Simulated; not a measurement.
# ZrRh, a composed functional: a self-consistent calculation at fixed positions

Program: an electronic-structure code (development build), plane waves with its own PAW datasets. The cell matches entry 1523579 of the Crystallography Open Database, at 1.042 times its volume per atom.

## Input

Lengths are in Å, energies in eV and positions fractional. Keys for the starting density, mixing and convergence are left out.

```yaml
crystal:
  lattice:
    - [3.34028988, 0.0, 0.0]
    - [0.0, 3.34028988, 0.0]
    - [0.0, 0.0, 3.34028988]
  atoms:
    - { symbol: Zr, position: [0.5, 0.5, 0.5] }
    - { symbol: Rh, position: [0.0, 0.0, 0.0] }
kpoints:
  mp_grid: { grid: [5, 5, 5], shift: [0.0, 0.0, 0.0] }
magnetization:
  spin_polarized: false
scf:
  occupations: { method: fermi_dirac, width: 0.0201 }
  lower_state_search: "off"
hamiltonian:
  pseudopotentials: { kind: paw }
  xc:
    exchange: { pbe: { weight: 1.0, kappa: 1.119, mu: 0.1373 } }
    correlation: pbe
basis:
  ecutwfc: 420
```

## Result

- Free energy: -10476.2859 eV per cell, -5238.1430 eV per atom (its zero depends on the PAW datasets)
- Energy extrapolated to zero smearing: -10476.2817 eV per cell
- Valence electrons: 29
- k-points at the start of the run: 10
- Spin: not polarised

Electrons near each atom are the smooth valence density's integral over a sphere (radii in Å: Zr 1.40, Rh 1.40). The spheres may overlap, only waves up to 11 Å⁻¹ are summed, and the values aren't ionic charges.

| Atom | Electrons |
|---|---|
| Zr 1 | 10.00 |
| Rh 2 | 16.24 |

Long-wave Fourier components of the smooth valence density, as its integral over the cell times exp(-iG·r), in electrons:

| h k l | d, Å | Re | Im |
|---|---|---|---|
| 0 0 1 | 3.340 | 5.04 | 0.00 |
| 0 1 0 | 3.340 | 5.04 | 0.00 |
| 1 0 0 | 3.340 | 5.04 | 0.00 |
| 0 1 1 | 2.362 | 12.6 | 0.00 |
| 0 1 -1 | 2.362 | 12.6 | 0.00 |
| 1 0 1 | 2.362 | 12.6 | 0.00 |
| 1 0 -1 | 2.362 | 12.6 | 0.00 |
| 1 1 0 | 2.362 | 12.6 | 0.00 |
| 1 -1 0 | 2.362 | 12.6 | 0.00 |
| 1 1 1 | 1.929 | 3.26 | 0.00 |
| 1 1 -1 | 1.929 | 3.26 | 0.00 |
| 1 -1 1 | 1.929 | 3.26 | 0.00 |
| 1 -1 -1 | 1.929 | 3.26 | 0.00 |
| 0 0 2 | 1.670 | 6.82 | 0.00 |

This state isn't known to be the ground state.
